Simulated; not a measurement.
# O6Se2Ag6N2, a composed functional: a self-consistent calculation at fixed positions

Program: an electronic-structure code (development build), plane waves with its own PAW datasets. The cell is a known structure type with other elements put in, at an estimated volume, with no exact symmetry. It was generated, and needn't be a real material.

## Input

Lengths are in Å, energies in eV and positions fractional. Keys for the starting density, mixing and convergence are left out.

```yaml
crystal:
  lattice:
    - [4.28639371, 2.4324574, 3.87936042]
    - [-4.27924436, 2.50421046, 3.82514156]
    - [0.0657147, -4.88841475, 3.82115611]
  atoms:
    - { symbol: O, position: [0.206208, 0.143657, 0.834947] }
    - { symbol: O, position: [0.833939, 0.199971, 0.109884] }
    - { symbol: O, position: [0.15365, 0.872272, 0.158918] }
    - { symbol: O, position: [0.359302, 0.629848, 0.651876] }
    - { symbol: O, position: [0.617554, 0.685879, 0.299574] }
    - { symbol: O, position: [0.68758, 0.318127, 0.612995] }
    - { symbol: Se, position: [0.01107, 0.003376, 0.019112] }
    - { symbol: Se, position: [0.496877, 0.479222, 0.519977] }
    - { symbol: Ag, position: [0.96979, 0.850962, 0.515792] }
    - { symbol: Ag, position: [0.521361, 0.990081, 0.820355] }
    - { symbol: Ag, position: [0.854183, 0.507676, 0.987847] }
    - { symbol: Ag, position: [0.99355, 0.338398, 0.48688] }
    - { symbol: Ag, position: [0.349058, 0.495144, 0.021778] }
    - { symbol: Ag, position: [0.504479, 0.008375, 0.312178] }
    - { symbol: "N", position: [0.851835, 0.825102, 0.862417] }
    - { symbol: "N", position: [0.371946, 0.358069, 0.380054] }
kpoints:
  mp_grid: { grid: [3, 3, 3], shift: [0.0, 0.0, 0.5] }
magnetization:
  spin_polarized: false
scf:
  occupations: { method: fermi_dirac }
  lower_state_search: "off"
hamiltonian:
  pseudopotentials: { kind: paw }
  xc: { exchange: { rpbe: 0.36, rpw86: 0.64 }, correlation: pbe }
basis:
  ecutwfc: 420
```

## Result

- Free energy: -60907.6638 eV per cell, -3806.7290 eV per atom (its zero depends on the PAW datasets)
- Energy extrapolated to zero smearing: -60907.6543 eV per cell
- Valence electrons: 192
- k-points at the start of the run: 14
- Spin: not polarised

Electrons near each atom are the smooth valence density's integral over a sphere (radii in Å: O 0.95, Se 1.40, Ag 1.40, N 1.02). The spheres may overlap, only waves up to 11 Å⁻¹ are summed, and the values aren't ionic charges.

| Atom | Electrons |
|---|---|
| O 1 | 5.61 |
| O 2 | 5.75 |
| O 3 | 6.04 |
| O 4 | 6.06 |
| O 5 | 5.56 |
| O 6 | 5.83 |
| Se 7 | 17.76 |
| Se 8 | 18.99 |
| Ag 9 | 17.89 |
| Ag 10 | 17.98 |
| Ag 11 | 18.13 |
| Ag 12 | 18.00 |
| Ag 13 | 17.84 |
| Ag 14 | 17.98 |
| N 15 | 4.78 |
| N 16 | 5.45 |

Long-wave Fourier components of the smooth valence density, as its integral over the cell times exp(-iG·r), in electrons:

| h k l | d, Å | Re | Im |
|---|---|---|---|
| 0 1 0 | 6.241 | 1.12 | -3.46 |
| 1 0 0 | 6.239 | -2.63 | 4.90 |
| 0 0 1 | 6.176 | 1.32 | -1.25 |
| 1 0 1 | 4.574 | 5.46 | -2.70 |
| 1 1 0 | 4.555 | 5.52 | 1.74 |
| 0 1 1 | 4.501 | 5.77 | 2.81 |
| 0 1 -1 | 4.287 | 7.38 | 5.13 |
| 1 -1 0 | 4.282 | 7.18 | 1.78 |
| 1 0 -1 | 4.225 | 9.11 | -3.30 |
| 1 1 1 | 3.841 | -5.63 | -7.08 |
| 1 -1 1 | 3.554 | 0.01 | -1.67 |
| 1 1 -1 | 3.513 | -0.47 | -2.74 |
| 1 -1 -1 | 3.485 | -4.01 | -2.59 |
| 0 2 0 | 3.121 | 49.3 | 25.5 |

This state isn't known to be the ground state.
